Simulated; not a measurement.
# Co2AlBe2, a composed functional: a self-consistent calculation at fixed positions

Program: an electronic-structure code (development build), plane waves with its own PAW datasets. The cell is a known structure type with other elements put in, at an estimated volume. It was generated, and needn't be a real material.

## Input

Lengths are in Å, energies in eV and positions fractional. Keys for the starting density, mixing and convergence are left out.

```yaml
crystal:
  lattice:
    - [-1.69991, 2.281135, 3.537749]
    - [3.39982, 0.0, 0.0]
    - [1.69991, 2.281135, -3.537749]
  atoms:
    - { symbol: Co, position: [0.7242, 0.5, 0.7242] }
    - { symbol: Co, position: [0.2758, 0.5, 0.2758] }
    - { symbol: Al, position: [0.0, 0.0, 0.0] }
    - { symbol: Be, position: [0.29613, 0.79613, 0.70387] }
    - { symbol: Be, position: [0.70387, 0.20387, 0.29613] }
kpoints:
  mp_grid: { grid: [5, 6, 5], shift: [0.5, 0.5, 0.5] }
magnetization:
  spin_polarized: false
scf:
  occupations: { method: fermi_dirac, width: 0.0193 }
  lower_state_search: "off"
hamiltonian:
  pseudopotentials: { kind: paw }
  xc: { exchange: { pbe: 0.38, b88: 0.62 }, correlation: pbe }
basis:
  ecutwfc: 420
```

## Result

- Free energy: -10985.3640 eV per cell, -2197.0728 eV per atom (its zero depends on the PAW datasets)
- Energy extrapolated to zero smearing: -10985.3598 eV per cell
- Valence electrons: 41
- k-points at the start of the run: 45
- Spin: not polarised

Electrons near each atom are the smooth valence density's integral over a sphere (radii in Å: Co 1.39, Al 1.40, Be 1.31). The spheres may overlap, only waves up to 11 Å⁻¹ are summed, and the values aren't ionic charges.

| Atom | Electrons |
|---|---|
| Co 1 | 17.46 |
| Co 2 | 17.46 |
| Al 3 | 3.42 |
| Be 4 | 1.89 |
| Be 5 | 1.89 |

Long-wave Fourier components of the smooth valence density, as its integral over the cell times exp(-iG·r), in electrons:

| h k l | d, Å | Re | Im |
|---|---|---|---|
| 0 0 1 | 3.834 | -3.88 | 0.00 |
| 1 0 0 | 3.834 | -3.88 | 0.00 |
| 1 0 -1 | 3.538 | 27.0 | 0.00 |
| 0 1 0 | 3.064 | -24.7 | 0.00 |
| 1 -1 -1 | 3.064 | -24.7 | 0.00 |
| 0 1 1 | 2.726 | 3.30 | 0.00 |
| 1 -1 0 | 2.726 | 3.30 | 0.00 |
| 1 0 1 | 2.281 | -19.8 | 0.00 |
| 0 1 -1 | 2.159 | 3.35 | 0.00 |
| 1 1 0 | 2.159 | 3.35 | 0.00 |
| 1 -1 -2 | 2.159 | 3.35 | 0.00 |
| 2 -1 -1 | 2.159 | 3.35 | 0.00 |
| 2 0 -1 | 2.095 | -3.11 | 0.00 |
| 1 0 -2 | 2.095 | -3.11 | 0.00 |

This state isn't known to be the ground state.
